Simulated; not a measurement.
# Ga2La3S8Na, a composed functional: a self-consistent calculation at fixed positions

Program: an electronic-structure code (development build), plane waves with its own PAW datasets. The cell is a known structure type with other elements put in, at an estimated volume. It was generated, and needn't be a real material.

## Input

Lengths are in Å, energies in eV and positions fractional. Keys for the starting density, mixing and convergence are left out.

```yaml
crystal:
  lattice:
    - [4.032658, 6.984768, 0.0]
    - [-4.032658, 6.984768, 0.0]
    - [0.0, 0.0, 6.459905]
  atoms:
    - { symbol: Ga, position: [0.66667, 0.66666, 0.39747] }
    - { symbol: Ga, position: [0.33333, 0.33334, 0.60253] }
    - { symbol: La, position: [0.5, 0.5, 0.0] }
    - { symbol: La, position: [0.0, 0.5, 0.0] }
    - { symbol: La, position: [0.5, 0.0, 0.0] }
    - { symbol: S, position: [0.66667, 0.66666, 0.76784] }
    - { symbol: S, position: [0.33333, 0.33334, 0.23216] }
    - { symbol: S, position: [0.3558, 0.8221, 0.23651] }
    - { symbol: S, position: [0.8221, 0.3558, 0.23651] }
    - { symbol: S, position: [0.8221, 0.8221, 0.23651] }
    - { symbol: S, position: [0.1779, 0.1779, 0.76349] }
    - { symbol: S, position: [0.1779, 0.6442, 0.76349] }
    - { symbol: S, position: [0.6442, 0.1779, 0.76349] }
    - { symbol: Na, position: [0.0, 0.0, 0.5] }
kpoints:
  mp_grid: { grid: [3, 3, 3], shift: [0.0, 0.0, 0.5] }
magnetization:
  spin_polarized: false
scf:
  occupations: { method: fermi_dirac, width: 0.0835 }
  lower_state_search: "off"
hamiltonian:
  pseudopotentials: { kind: paw }
  xc: { exchange: r2scan, correlation: pbesol }
basis:
  ecutwfc: 500
```

## Result

- Free energy: -35197.9757 eV per cell, -2514.1411 eV per atom (its zero depends on the PAW datasets)
- Energy extrapolated to zero smearing: -35197.9757 eV per cell
- Valence electrons: 116
- k-points at the start of the run: 7
- Spin: not polarised

Electrons near each atom are the smooth valence density's integral over a sphere (radii in Å: Ga 1.40, La 1.40, S 1.32, Na 1.40). The spheres may overlap, only waves up to 11 Å⁻¹ are summed, and the values aren't ionic charges.

| Atom | Electrons |
|---|---|
| Ga 1 | 11.97 |
| Ga 2 | 11.97 |
| La 3 | 8.32 |
| La 4 | 8.32 |
| La 5 | 8.32 |
| S 6 | 5.52 |
| S 7 | 5.52 |
| S 8 | 5.45 |
| S 9 | 5.45 |
| S 10 | 5.45 |
| S 11 | 5.45 |
| S 12 | 5.45 |
| S 13 | 5.45 |
| Na 14 | 8.14 |

Long-wave Fourier components of the smooth valence density, as its integral over the cell times exp(-iG·r), in electrons:

| h k l | d, Å | Re | Im |
|---|---|---|---|
| 0 1 0 | 6.985 | -14.8 | 0.00 |
| 1 1 0 | 6.985 | -14.8 | 0.00 |
| 1 0 0 | 6.985 | -14.8 | 0.00 |
| 0 0 1 | 6.460 | 2.24 | 0.00 |
| 0 1 1 | 4.743 | 6.29 | 0.00 |
| 0 1 -1 | 4.743 | -18.9 | 0.00 |
| 1 0 1 | 4.743 | 6.29 | 0.00 |
| 1 0 -1 | 4.743 | -18.9 | 0.00 |
| 1 1 1 | 4.743 | -18.9 | 0.00 |
| 1 1 -1 | 4.743 | 6.29 | 0.00 |
| 1 2 0 | 4.033 | 22.0 | 0.00 |
| 1 -1 0 | 4.033 | 22.0 | 0.00 |
| 2 1 0 | 4.033 | 22.0 | 0.00 |
| 0 2 0 | 3.492 | -0.88 | 0.00 |

This state isn't known to be the ground state.
